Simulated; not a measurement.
# Sc2Rh2O2C2, HSE06: a self-consistent calculation at fixed positions

Program: an electronic-structure code (development build), plane waves with its own PAW datasets. The cell is a known structure type with other elements put in, at an estimated volume. It was generated, and needn't be a real material.

## Input

Lengths are in Å, energies in eV and positions fractional. Keys for the starting density, mixing and convergence are left out.

```yaml
crystal:
  lattice:
    - [1.618975, 2.804141, 0.0]
    - [-1.618975, 2.804141, 0.0]
    - [0.0, -1.869427, 9.971075]
  atoms:
    - { symbol: Sc, position: [0.0, 0.0, 0.0] }
    - { symbol: Sc, position: [0.5, 0.5, 0.5] }
    - { symbol: Rh, position: [0.73919, 0.73919, 0.21757] }
    - { symbol: Rh, position: [0.26081, 0.26081, 0.78243] }
    - { symbol: O, position: [0.19972, 0.19972, 0.59916] }
    - { symbol: O, position: [0.80028, 0.80028, 0.40084] }
    - { symbol: C, position: [0.61816, 0.61816, 0.85448] }
    - { symbol: C, position: [0.38184, 0.38184, 0.14552] }
kpoints:
  mp_grid: { grid: [5, 5, 1], shift: [0, 0, 0] }
magnetization:
  spin_polarized: false
scf:
  occupations: { method: fermi_dirac, width: 0.0889 }
hamiltonian:
  pseudopotentials: { kind: paw }
  xc: hse06
basis:
  ecutwfc: 420
```

## Result

The hybrid ran on the mesh above. Its free energy and density were then corrected to a 6×6×2 mesh, by adding the change that a PBE run showed between the two meshes.

- Free energy: -18721.7245 eV per cell, -2340.2156 eV per atom (its zero depends on the PAW datasets)
- Valence electrons: 76
- k-points at the start of the run: 9
- Spin: not polarised

Electrons near each atom are the smooth valence density's integral over a sphere (radii in Å: Sc 1.40, Rh 1.40, O 0.95, C 1.06). The spheres may overlap, only waves up to 11 Å⁻¹ are summed, and the values aren't ionic charges.

| Atom | Electrons |
|---|---|
| Sc 1 | 9.92 |
| Sc 2 | 10.00 |
| Rh 3 | 17.16 |
| Rh 4 | 17.16 |
| O 5 | 5.91 |
| O 6 | 5.91 |
| C 7 | 3.96 |
| C 8 | 3.96 |

Long-wave Fourier components of the smooth valence density, as its integral over the cell times exp(-iG·r), in electrons:

| h k l | d, Å | Re | Im |
|---|---|---|---|
| 0 0 1 | 9.971 | 1.79 | 0.00 |
| 0 0 2 | 4.986 | -6.78 | 0.00 |
| 0 0 3 | 3.324 | -15.3 | 0.00 |
| 0 1 0 | 2.792 | -1.83 | 0.00 |
| 1 0 0 | 2.792 | -1.83 | 0.00 |
| 1 1 -1 | 2.792 | -1.83 | 0.00 |
| 0 1 -1 | 2.756 | -14.5 | 0.00 |
| 1 1 0 | 2.756 | -14.5 | 0.00 |
| 1 0 -1 | 2.756 | -14.5 | 0.00 |
| 0 1 1 | 2.626 | 27.8 | 0.00 |
| 1 0 1 | 2.626 | 27.8 | 0.00 |
| 1 1 -2 | 2.626 | 27.8 | 0.00 |
| 0 1 -2 | 2.539 | 5.03 | 0.00 |
| 1 1 1 | 2.539 | 5.03 | 0.00 |

This state isn't known to be the ground state.
